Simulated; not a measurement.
# GeNiBe, LDA with spin-orbit coupling: a self-consistent calculation at fixed positions

Program: an electronic-structure code (development build), plane waves with its own PAW datasets. The cell is a known structure type with other elements put in, then strained and with its atoms displaced. It was generated, and needn't be a real material.

## Input

Lengths are in Å, energies in eV and positions fractional. Keys for the starting density, mixing and convergence are left out.

```yaml
crystal:
  lattice:
    - [0.026041, 2.793525, 2.726426]
    - [2.908484, -0.058995, 2.811462]
    - [2.868951, 2.839027, -0.019462]
  atoms:
    - { symbol: Ge, position: [0.493273, 0.537185, 0.456431] }
    - { symbol: Ni, position: [0.758693, 0.748978, 0.737469], spin: 2, spin_axis: [0.7108, 0.70338, -0.00482] }
    - { symbol: Be, position: [0.253375, 0.231158, 0.263256] }
kpoints:
  mp_grid: { grid: [6, 5, 6], shift: [0.0, 0.5, 0.0] }
magnetization:
  noncollinear: true
  spin_orbit: true
scf:
  occupations: { method: cold, width: 0.0432 }
hamiltonian:
  pseudopotentials: { kind: paw_fr }
  xc: lda
basis:
  ecutwfc: 420
```

## Result

- Free energy: -10076.9936 eV per cell, -3358.9979 eV per atom (its zero depends on the PAW datasets)
- Energy extrapolated to zero smearing: -10076.9935 eV per cell
- Valence electrons: 34
- k-points at the start of the run: 180
- Spin: spinor wavefunctions, with every site's spin moment under 0.01 μB

Electrons near each atom are the smooth valence density's integral over a sphere (radii in Å: Ge 1.40, Ni 1.38, Be 1.31). The spheres may overlap, only waves up to 11 Å⁻¹ are summed, and the values aren't ionic charges.

| Atom | Electrons |
|---|---|
| Ge 1 | 13.17 |
| Ni 2 | 17.58 |
| Be 3 | 1.63 |

Long-wave Fourier components of the smooth valence density, as its integral over the cell times exp(-iG·r), in electrons:

| h k l | d, Å | Re | Im |
|---|---|---|---|
| 0 1 0 | 3.342 | -9.97 | 16.0 |
| 0 0 1 | 3.281 | -10.9 | 10.8 |
| 1 1 1 | 3.249 | -9.62 | -14.3 |
| 1 0 0 | 3.209 | -9.23 | 13.0 |
| 0 1 1 | 2.875 | -4.25 | -0.77 |
| 1 0 1 | 2.844 | -4.72 | 2.69 |
| 1 1 0 | 2.777 | -4.33 | -1.19 |
| 1 -1 0 | 2.026 | 17.6 | 1.34 |
| 0 1 -1 | 2.025 | 17.0 | -4.31 |
| 1 2 1 | 2.021 | 17.8 | -0.71 |
| 1 1 2 | 2.018 | 17.4 | 3.69 |
| 1 0 -1 | 1.975 | 17.3 | -3.02 |
| 2 1 1 | 1.951 | 17.3 | 0.64 |
| 0 2 1 | 1.746 | -5.45 | -8.05 |

This state isn't known to be the ground state.
